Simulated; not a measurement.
# F6CuPd, r2SCAN +U: a self-consistent calculation at fixed positions

Program: an electronic-structure code (development build), plane waves with its own PAW datasets. The cell is a known structure type with other elements put in, at an estimated volume. It was generated, and needn't be a real material.

## Input

Lengths are in Å, energies in eV and positions fractional. Keys for the starting density, mixing and convergence are left out.

```yaml
crystal:
  lattice:
    - [4.83305625, 0.0, 0.0]
    - [-2.41652813, 4.18555094, 0.0]
    - [-2.41652813, 1.39518332, 4.56350009]
  atoms:
    - { symbol: F, position: [0.25, 0.083, 0.751] }
    - { symbol: F, position: [0.917, 0.416, 0.751] }
    - { symbol: F, position: [0.584, 0.75, 0.751] }
    - { symbol: F, position: [0.75, 0.917, 0.249] }
    - { symbol: F, position: [0.083, 0.584, 0.249] }
    - { symbol: F, position: [0.416, 0.25, 0.249] }
    - { symbol: Cu, position: [0.5, 0.5, 0.5] }
    - { symbol: Pd, position: [0.0, 0.0, 0.0] }
kpoints:
  mp_grid: { grid: [5, 5, 4], shift: [0.5, 0.5, 0.5] }
magnetization:
  spin_polarized: true
scf:
  occupations: { method: fermi_dirac }
hamiltonian:
  pseudopotentials: { kind: paw }
  xc: r2scan
  hubbard:
    projectors: all-electron-ortho-atomic
    sites: [{ species: Cu, l: d, u_eff: 6.45 }]
basis:
  ecutwfc: 500
```

## Result

- Free energy: -18469.8738 eV per cell, -2308.7342 eV per atom (its zero depends on the PAW datasets)
- Energy extrapolated to zero smearing: -18469.8737 eV per cell
- Valence electrons: 79
- k-points at the start of the run: 50
- Spin: collinear
- Total spin moment of the cell: about 1.0 μB

Electrons near each atom are the smooth valence density's integral over a sphere (radii in Å: F 0.96, Cu 1.40, Pd 1.40). The spheres may overlap, only waves up to 11 Å⁻¹ are summed, and the values aren't ionic charges. The spin moments are the program's own, from other spheres that don't overlap.

| Atom | Electrons | Spin moment, μB |
|---|---|---|
| F 1 | 6.71 | 0.01 |
| F 2 | 6.71 | 0.01 |
| F 3 | 6.71 | 0.03 |
| F 4 | 6.71 | 0.01 |
| F 5 | 6.71 | 0.01 |
| F 6 | 6.71 | 0.03 |
| Cu 7 | 18.83 | 0.87 |
| Pd 8 | 17.61 | 0.00 |

Eigenvalues of the Hubbard occupation matrices (spin up; spin down):

- Cu 7 3d: 0.98 0.99 0.99 0.99 1.00; 0.13 0.98 0.99 0.99 1.00

Long-wave Fourier components of the smooth valence density, as the integral over the cell of the density times exp(-iG·r), in electrons:

| h k l | d, Å | Re | Im |
|---|---|---|---|
| 0 0 1 | 4.564 | -1.87 | 0.00 |
| 0 1 0 | 4.003 | -2.34 | 0.00 |
| 1 -1 -1 | 4.003 | -2.37 | 0.00 |
| 1 0 0 | 4.003 | -2.31 | 0.00 |
| 0 1 1 | 3.571 | 27.9 | 0.00 |
| 1 0 -1 | 3.571 | 27.8 | 0.00 |
| 1 -1 0 | 3.571 | 27.8 | 0.00 |
| 0 1 -1 | 2.650 | 23.6 | 0.00 |
| 1 0 1 | 2.650 | 23.6 | 0.00 |
| 1 -1 -2 | 2.650 | 23.7 | 0.00 |
| 1 1 0 | 2.417 | 8.05 | 0.00 |
| 1 -2 -1 | 2.417 | 8.09 | 0.00 |
| 2 -1 -1 | 2.417 | 8.01 | 0.00 |
| 0 1 2 | 2.291 | -3.78 | 0.00 |

This state isn't known to be the ground state.
